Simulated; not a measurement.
# YTe, r2SCAN with spin-orbit coupling: a self-consistent calculation at fixed positions

Program: an electronic-structure code (development build), plane waves with its own PAW datasets. The cell is a known structure type with other elements put in, at an estimated volume. It was generated, and needn't be a real material.

## Input

Lengths are in Å, energies in eV and positions fractional. Keys for the starting density, mixing and convergence are left out.

```yaml
crystal:
  lattice:
    - [0.0, 3.065482, 3.065482]
    - [3.065482, 0.0, 3.065482]
    - [3.065482, 3.065482, 0.0]
  atoms:
    - { symbol: "Y", position: [0.0, 0.0, 0.0] }
    - { symbol: Te, position: [0.5, 0.5, 0.5] }
kpoints:
  mp_grid: { grid: [5, 5, 5], shift: [0.0, 0.0, 0.0] }
magnetization:
  noncollinear: true
  spin_orbit: true
scf:
  occupations: { method: fermi_dirac }
hamiltonian:
  pseudopotentials: { kind: paw_fr }
  xc: r2scan
basis:
  ecutwfc: 500
```

## Result

- Free energy: -10841.5490 eV per cell, -5420.7745 eV per atom (its zero depends on the PAW datasets)
- Energy extrapolated to zero smearing: -10841.5275 eV per cell
- Valence electrons: 27
- k-points at the start of the run: 10
- Spin: spinor wavefunctions, with every site's spin moment under 0.01 μB

Electrons near each atom are the smooth valence density's integral over a sphere (radii in Å: Y 1.40, Te 1.40). The spheres may overlap, only waves up to 11 Å⁻¹ are summed, and the values aren't ionic charges.

| Atom | Electrons |
|---|---|
| Y 1 | 8.87 |
| Te 2 | 14.34 |

Long-wave Fourier components of the smooth valence density, as its integral over the cell times exp(-iG·r), in electrons:

| h k l | d, Å | Re | Im |
|---|---|---|---|
| 0 0 1 | 3.540 | -4.58 | 0.00 |
| 0 1 0 | 3.540 | -4.58 | 0.00 |
| 1 0 0 | 3.540 | -4.58 | 0.00 |
| 1 1 1 | 3.540 | -4.58 | 0.00 |
| 0 1 1 | 3.066 | 14.9 | 0.00 |
| 1 0 1 | 3.066 | 14.9 | 0.00 |
| 1 1 0 | 3.066 | 14.9 | 0.00 |
| 1 2 1 | 2.168 | 9.94 | 0.00 |
| 2 1 1 | 2.168 | 9.94 | 0.00 |
| 0 1 -1 | 2.168 | 9.94 | 0.00 |
| 1 0 -1 | 2.168 | 9.94 | 0.00 |
| 1 1 2 | 2.168 | 9.94 | 0.00 |
| 1 -1 0 | 2.168 | 9.94 | 0.00 |
| 0 1 2 | 1.849 | -2.88 | 0.00 |

This state isn't known to be the ground state.
